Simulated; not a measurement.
# Pd2CuAs2, r2SCAN: a self-consistent calculation at fixed positions

Program: an electronic-structure code (development build), plane waves with its own PAW datasets. The cell is a known structure type with other elements put in, at an estimated volume. It was generated, and needn't be a real material.

## Input

Lengths are in Å, energies in eV and positions fractional. Keys for the starting density, mixing and convergence are left out.

```yaml
crystal:
  lattice:
    - [0.0, 4.033252, 0.0]
    - [4.033252, 0.0, 0.0]
    - [2.016626, 2.016626, -4.776016]
  atoms:
    - { symbol: Pd, position: [0.75, 0.25, 0.5] }
    - { symbol: Pd, position: [0.25, 0.75, 0.5] }
    - { symbol: Cu, position: [0.0, 0.0, 0.0] }
    - { symbol: As, position: [0.38, 0.38, 0.24] }
    - { symbol: As, position: [0.62, 0.62, 0.76] }
kpoints:
  mp_grid: { grid: [5, 5, 4], shift: [0.5, 0.5, 0.5] }
magnetization:
  spin_polarized: false
scf:
  occupations: { method: fermi_dirac }
  lower_state_search: "off"
hamiltonian:
  pseudopotentials: { kind: paw }
  xc: r2scan
basis:
  ecutwfc: 500
```

## Result

- Free energy: -30330.8879 eV per cell, -6066.1776 eV per atom (its zero depends on the PAW datasets)
- Energy extrapolated to zero smearing: -30330.8516 eV per cell
- Valence electrons: 85
- k-points at the start of the run: 30
- Spin: not polarised

Electrons near each atom are the smooth valence density's integral over a sphere (radii in Å: Pd 1.40, Cu 1.40, As 1.40). The spheres may overlap, only waves up to 11 Å⁻¹ are summed, and the values aren't ionic charges.

| Atom | Electrons |
|---|---|
| Pd 1 | 17.80 |
| Pd 2 | 17.80 |
| Cu 3 | 18.08 |
| As 4 | 14.74 |
| As 5 | 14.74 |

Long-wave Fourier components of the smooth valence density, as its integral over the cell times exp(-iG·r), in electrons:

| h k l | d, Å | Re | Im |
|---|---|---|---|
| 0 0 1 | 4.776 | -11.5 | 0.00 |
| 0 1 0 | 3.716 | -0.70 | 0.00 |
| 0 1 1 | 3.716 | -0.70 | 0.00 |
| 1 0 0 | 3.716 | -0.70 | 0.00 |
| 1 0 1 | 3.716 | -0.70 | 0.00 |
| 1 1 1 | 2.852 | 11.2 | 0.00 |
| 1 -1 0 | 2.852 | 11.2 | 0.00 |
| 0 1 2 | 2.499 | 24.5 | 0.00 |
| 0 1 -1 | 2.499 | 24.5 | 0.00 |
| 1 0 2 | 2.499 | 24.5 | 0.00 |
| 1 0 -1 | 2.499 | 24.5 | 0.00 |
| 1 1 0 | 2.449 | 33.5 | 0.00 |
| 1 1 2 | 2.449 | 33.5 | 0.00 |
| 1 -1 1 | 2.449 | 33.5 | 0.00 |

This state isn't known to be the ground state.
